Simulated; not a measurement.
# Cs4F8O2Te2, PBE: a self-consistent calculation at fixed positions

Program: an electronic-structure code (development build), plane waves with its own PAW datasets. The cell is strained, with displaced atoms. It was generated, and needn't be a real material.

## Input

Lengths are in Å, energies in eV and positions fractional. Keys for the starting density, mixing and convergence are left out.

```yaml
crystal:
  lattice:
    - [6.497714, -0.02567, 0.039069]
    - [3.276924, -7.285052, -0.005091]
    - [-0.041846, -0.024123, -7.078643]
  atoms:
    - { symbol: Cs, position: [0.561416, 0.87935, 0.754514] }
    - { symbol: Cs, position: [0.449469, 0.128806, 0.262393] }
    - { symbol: F, position: [0.120789, 0.203339, 0.946092] }
    - { symbol: F, position: [0.875251, 0.791795, 0.444327] }
    - { symbol: F, position: [0.334361, 0.782675, 0.057511] }
    - { symbol: F, position: [0.661637, 0.226905, 0.556627] }
    - { symbol: F, position: [0.88247, 0.793244, 0.042721] }
    - { symbol: F, position: [0.102664, 0.238429, 0.561591] }
    - { symbol: F, position: [0.674041, 0.206488, 0.951067] }
    - { symbol: F, position: [0.323962, 0.782178, 0.446172] }
    - { symbol: Cs, position: [0.239577, 0.531404, 0.746706] }
    - { symbol: Cs, position: [0.752403, 0.490506, 0.241987] }
    - { symbol: O, position: [0.764854, 0.451095, 0.748917] }
    - { symbol: O, position: [0.232566, 0.531793, 0.263465] }
    - { symbol: Te, position: [0.890126, 0.219197, 0.731255] }
    - { symbol: Te, position: [0.118506, 0.785146, 0.255054] }
kpoints:
  mp_grid: { grid: [3, 3, 3], shift: [0.0, 0.0, 0.0] }
magnetization:
  spin_polarized: false
scf:
  occupations: { method: fermi_dirac }
  lower_state_search: "off"
hamiltonian:
  pseudopotentials: { kind: paw }
  xc: pbe
basis:
  ecutwfc: 420
```

## Result

- Free energy: -44252.5137 eV per cell, -2765.7821 eV per atom (its zero depends on the PAW datasets)
- Energy extrapolated to zero smearing: -44252.5137 eV per cell
- Valence electrons: 136
- k-points at the start of the run: 14
- Spin: not polarised

Electrons near each atom are the smooth valence density's integral over a sphere (radii in Å: Cs 1.40, F 0.96, O 0.95, Te 1.40). The spheres may overlap, only waves up to 11 Å⁻¹ are summed, and the values aren't ionic charges.

| Atom | Electrons |
|---|---|
| Cs 1 | 6.71 |
| Cs 2 | 6.71 |
| F 3 | 6.71 |
| F 4 | 6.71 |
| F 5 | 6.74 |
| F 6 | 6.79 |
| F 7 | 6.70 |
| F 8 | 6.78 |
| F 9 | 6.70 |
| F 10 | 6.78 |
| Cs 11 | 6.70 |
| Cs 12 | 6.70 |
| O 13 | 5.87 |
| O 14 | 5.69 |
| Te 15 | 15.29 |
| Te 16 | 14.77 |

Long-wave Fourier components of the smooth valence density, as its integral over the cell times exp(-iG·r), in electrons:

| h k l | d, Å | Re | Im |
|---|---|---|---|
| 0 1 0 | 7.272 | 2.05 | -0.15 |
| 0 0 1 | 7.078 | -2.25 | 0.44 |
| 1 1 0 | 5.950 | 19.5 | 0.42 |
| 1 0 0 | 5.915 | 16.5 | 0.46 |
| 0 1 1 | 5.090 | 36.4 | 1.41 |
| 0 1 -1 | 5.055 | -32.3 | 1.71 |
| 1 1 -1 | 4.573 | -21.6 | -0.13 |
| 1 0 -1 | 4.570 | 20.2 | -1.14 |
| 1 1 1 | 4.536 | 19.8 | -0.86 |
| 1 0 1 | 4.508 | -22.4 | 1.58 |
| 1 2 0 | 3.900 | -22.3 | 2.01 |
| 1 -1 0 | 3.871 | -22.8 | 1.34 |
| 0 2 0 | 3.636 | -45.0 | 2.14 |
| 0 0 2 | 3.539 | -9.39 | -1.00 |

This state isn't known to be the ground state.
